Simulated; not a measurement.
# Ni2Ga3, revPBE: a self-consistent calculation at fixed positions

Program: an electronic-structure code (development build), plane waves with its own PAW datasets. The cell matches entry 7221118 of the Crystallography Open Database, at 0.987 times its volume per atom.

## Input

Lengths are in Å, energies in eV and positions fractional. Keys for the starting density, mixing and convergence are left out.

```yaml
crystal:
  lattice:
    - [2.016419, 3.492537, 0.0]
    - [-2.016419, 3.492537, 0.0]
    - [0.0, 0.0, 4.869277]
  atoms:
    - { symbol: Ni, position: [0.3333, 0.3334, 0.138] }
    - { symbol: Ni, position: [0.6667, 0.6666, 0.862] }
    - { symbol: Ga, position: [0.0, 0.0, 0.0] }
    - { symbol: Ga, position: [0.3333, 0.3334, 0.625] }
    - { symbol: Ga, position: [0.6667, 0.6666, 0.375] }
kpoints:
  mp_grid: { grid: [5, 5, 4], shift: [0.0, 0.0, 0.0] }
magnetization:
  spin_polarized: false
scf:
  occupations: { method: cold, width: 0.0258 }
  lower_state_search: "off"
hamiltonian:
  pseudopotentials: { kind: paw }
  xc: revpbe
basis:
  ecutwfc: 420
```

## Result

- Free energy: -23049.4069 eV per cell, -4609.8814 eV per atom (its zero depends on the PAW datasets)
- Energy extrapolated to zero smearing: -23049.4068 eV per cell
- Valence electrons: 75
- k-points at the start of the run: 33
- Spin: not polarised

Electrons near each atom are the smooth valence density's integral over a sphere (radii in Å: Ni 1.38, Ga 1.40). The spheres may overlap, only waves up to 11 Å⁻¹ are summed, and the values aren't ionic charges.

| Atom | Electrons |
|---|---|
| Ni 1 | 18.03 |
| Ni 2 | 18.03 |
| Ga 3 | 12.30 |
| Ga 4 | 12.26 |
| Ga 5 | 12.26 |

Long-wave Fourier components of the smooth valence density, as its integral over the cell times exp(-iG·r), in electrons:

| h k l | d, Å | Re | Im |
|---|---|---|---|
| 0 0 1 | 4.869 | 16.2 | 0.00 |
| 0 1 0 | 3.493 | -14.6 | 0.00 |
| 1 0 0 | 3.493 | -14.6 | 0.00 |
| 1 1 0 | 3.493 | -14.6 | 0.00 |
| 0 1 1 | 2.838 | -0.33 | 0.00 |
| 0 1 -1 | 2.838 | 13.2 | 0.00 |
| 1 0 1 | 2.838 | -0.33 | 0.00 |
| 1 0 -1 | 2.838 | 13.2 | 0.00 |
| 1 1 1 | 2.838 | 13.2 | 0.00 |
| 1 1 -1 | 2.838 | -0.33 | 0.00 |
| 0 0 2 | 2.435 | 4.11 | 0.00 |
| 1 -1 0 | 2.016 | 41.9 | 0.00 |
| 1 2 0 | 2.016 | 41.9 | 0.00 |
| 2 1 0 | 2.016 | 41.9 | 0.00 |

This state isn't known to be the ground state.
